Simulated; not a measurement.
# Li6P2O8, r2SCAN: a self-consistent calculation at fixed positions

Program: an electronic-structure code (development build), plane waves with its own PAW datasets. The cell is strained, with displaced atoms. It was generated, and needn't be a real material.

## Input

Lengths are in Å, energies in eV and positions fractional. Keys for the starting density, mixing and convergence are left out.

```yaml
crystal:
  lattice:
    - [5.95388, -0.023071, -0.011493]
    - [-0.019767, 5.312256, -0.047739]
    - [-0.009126, -0.04424, 4.758939]
  atoms:
    - { symbol: Li, position: [0.240367, 0.307154, 0.986657] }
    - { symbol: Li, position: [0.222887, 0.657709, 0.482824] }
    - { symbol: Li, position: [0.775302, 0.33218, 0.980962] }
    - { symbol: Li, position: [0.755563, 0.662179, 0.457145] }
    - { symbol: Li, position: [0.477431, 0.842051, 0.988557] }
    - { symbol: Li, position: [0.983548, 0.12656, 0.49573] }
    - { symbol: P, position: [0.001322, 0.806819, 0.014359] }
    - { symbol: P, position: [0.511686, 0.189814, 0.467742] }
    - { symbol: O, position: [0.216169, 0.696223, 0.903385] }
    - { symbol: O, position: [0.293634, 0.32855, 0.402667] }
    - { symbol: O, position: [0.775828, 0.691754, 0.889038] }
    - { symbol: O, position: [0.708608, 0.300258, 0.376611] }
    - { symbol: O, position: [0.008553, 0.121316, 0.929559] }
    - { symbol: O, position: [0.524102, 0.887524, 0.409824] }
    - { symbol: O, position: [0.497929, 0.180085, 0.812527] }
    - { symbol: O, position: [0.021252, 0.80309, 0.313165] }
kpoints:
  mp_grid: { grid: [3, 4, 4], shift: [0.0, 0.5, 0.0] }
magnetization:
  spin_polarized: false
scf:
  occupations: { method: methfessel_paxton, width: 0.1665 }
  lower_state_search: "off"
hamiltonian:
  pseudopotentials: { kind: paw }
  xc: r2scan
basis:
  ecutwfc: 500
```

## Result

- Free energy: -7315.1323 eV per cell, -457.1958 eV per atom (its zero depends on the PAW datasets)
- Energy extrapolated to zero smearing: -7315.1323 eV per cell
- Valence electrons: 76
- k-points at the start of the run: 24
- Spin: not polarised

Electrons near each atom are the smooth valence density's integral over a sphere (radii in Å: Li 1.40, P 1.39, O 0.95). The spheres may overlap, only waves up to 11 Å⁻¹ are summed, and the values aren't ionic charges.

| Atom | Electrons |
|---|---|
| Li 1 | 4.26 |
| Li 2 | 4.46 |
| Li 3 | 3.99 |
| Li 4 | 3.86 |
| Li 5 | 3.84 |
| Li 6 | 3.33 |
| P 7 | 9.68 |
| P 8 | 9.88 |
| O 9 | 6.00 |
| O 10 | 5.96 |
| O 11 | 5.89 |
| O 12 | 6.15 |
| O 13 | 5.84 |
| O 14 | 5.87 |
| O 15 | 5.88 |
| O 16 | 6.15 |

Long-wave Fourier components of the smooth valence density, as its integral over the cell times exp(-iG·r), in electrons:

| h k l | d, Å | Re | Im |
|---|---|---|---|
| 1 0 0 | 5.954 | 0.05 | -0.11 |
| 0 1 0 | 5.311 | 5.14 | 0.22 |
| 0 0 1 | 4.758 | 0.86 | -1.96 |
| 1 -1 0 | 3.979 | -1.07 | -7.53 |
| 1 1 0 | 3.949 | 0.20 | 8.75 |
| 1 0 -1 | 3.724 | 8.28 | 0.59 |
| 1 0 1 | 3.710 | 9.32 | -2.72 |
| 0 1 -1 | 3.577 | -0.32 | 4.44 |
| 0 1 1 | 3.512 | 1.64 | 5.14 |
| 1 -1 1 | 3.069 | 1.61 | 0.02 |
| 1 1 -1 | 3.063 | 0.96 | -1.63 |
| 1 -1 -1 | 3.036 | 2.24 | -0.40 |
| 1 1 1 | 3.015 | 3.84 | -5.75 |
| 2 0 0 | 2.977 | 0.64 | -2.77 |

This state isn't known to be the ground state.
